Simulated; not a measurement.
# AlSiLi, PBE with spin-orbit coupling: a self-consistent calculation at fixed positions

Program: an electronic-structure code (development build), plane waves with its own PAW datasets. The cell is a crystal's, with a point defect. It was generated, and needn't be a real material.

## Input

Lengths are in Å, energies in eV and positions fractional. Keys for the starting density, mixing and convergence are left out.

```yaml
crystal:
  lattice:
    - [-0.014398, 2.822634, 2.790117]
    - [2.948692, -0.039402, 2.81512]
    - [2.929807, 2.828752, -0.020516]
  atoms:
    - { symbol: Al, position: [0.976015, 0.964107, 0.009963] }
    - { symbol: Si, position: [0.500545, 0.481497, 0.502307] }
    - { symbol: Li, position: [0.268184, 0.238247, 0.262664] }
kpoints:
  mp_grid: { grid: [5, 5, 5], shift: [0.0, 0.5, 0.5] }
magnetization:
  noncollinear: true
  spin_orbit: true
scf:
  occupations: { method: fermi_dirac }
hamiltonian:
  pseudopotentials: { kind: paw_fr }
  xc: pbe
basis:
  ecutwfc: 420
```

## Result

- Free energy: -1377.4636 eV per cell, -459.1545 eV per atom (its zero depends on the PAW datasets)
- Energy extrapolated to zero smearing: -1377.4436 eV per cell
- Valence electrons: 10
- k-points at the start of the run: 63
- Spin: spinor wavefunctions, with every site's spin moment under 0.01 μB

Electrons near each atom are the smooth valence density's integral over a sphere (radii in Å: Al 1.40, Si 1.40, Li 1.40). The spheres may overlap, only waves up to 11 Å⁻¹ are summed, and the values aren't ionic charges.

| Atom | Electrons |
|---|---|
| Al 1 | 1.97 |
| Si 2 | 3.20 |
| Li 3 | 3.49 |

Long-wave Fourier components of the smooth valence density, as its integral over the cell times exp(-iG·r), in electrons:

| h k l | d, Å | Re | Im |
|---|---|---|---|
| 0 1 0 | 3.342 | -0.58 | -2.01 |
| 0 0 1 | 3.314 | -0.86 | -2.03 |
| 1 0 0 | 3.302 | -0.95 | -1.87 |
| 1 1 1 | 3.281 | -0.45 | 2.08 |
| 0 1 1 | 2.946 | -0.49 | 0.19 |
| 1 0 1 | 2.845 | -0.59 | 0.39 |
| 1 1 0 | 2.813 | -0.71 | 0.30 |
| 1 -1 0 | 2.058 | 1.41 | -0.27 |
| 1 2 1 | 2.036 | 1.40 | -0.11 |
| 1 1 2 | 2.035 | 1.39 | -0.30 |
| 1 0 -1 | 2.033 | 1.39 | -0.07 |
| 0 1 -1 | 2.016 | 1.34 | 0.19 |
| 2 1 1 | 1.984 | 1.28 | -0.38 |
| 0 2 1 | 1.772 | -0.08 | 1.32 |

This state isn't known to be the ground state.
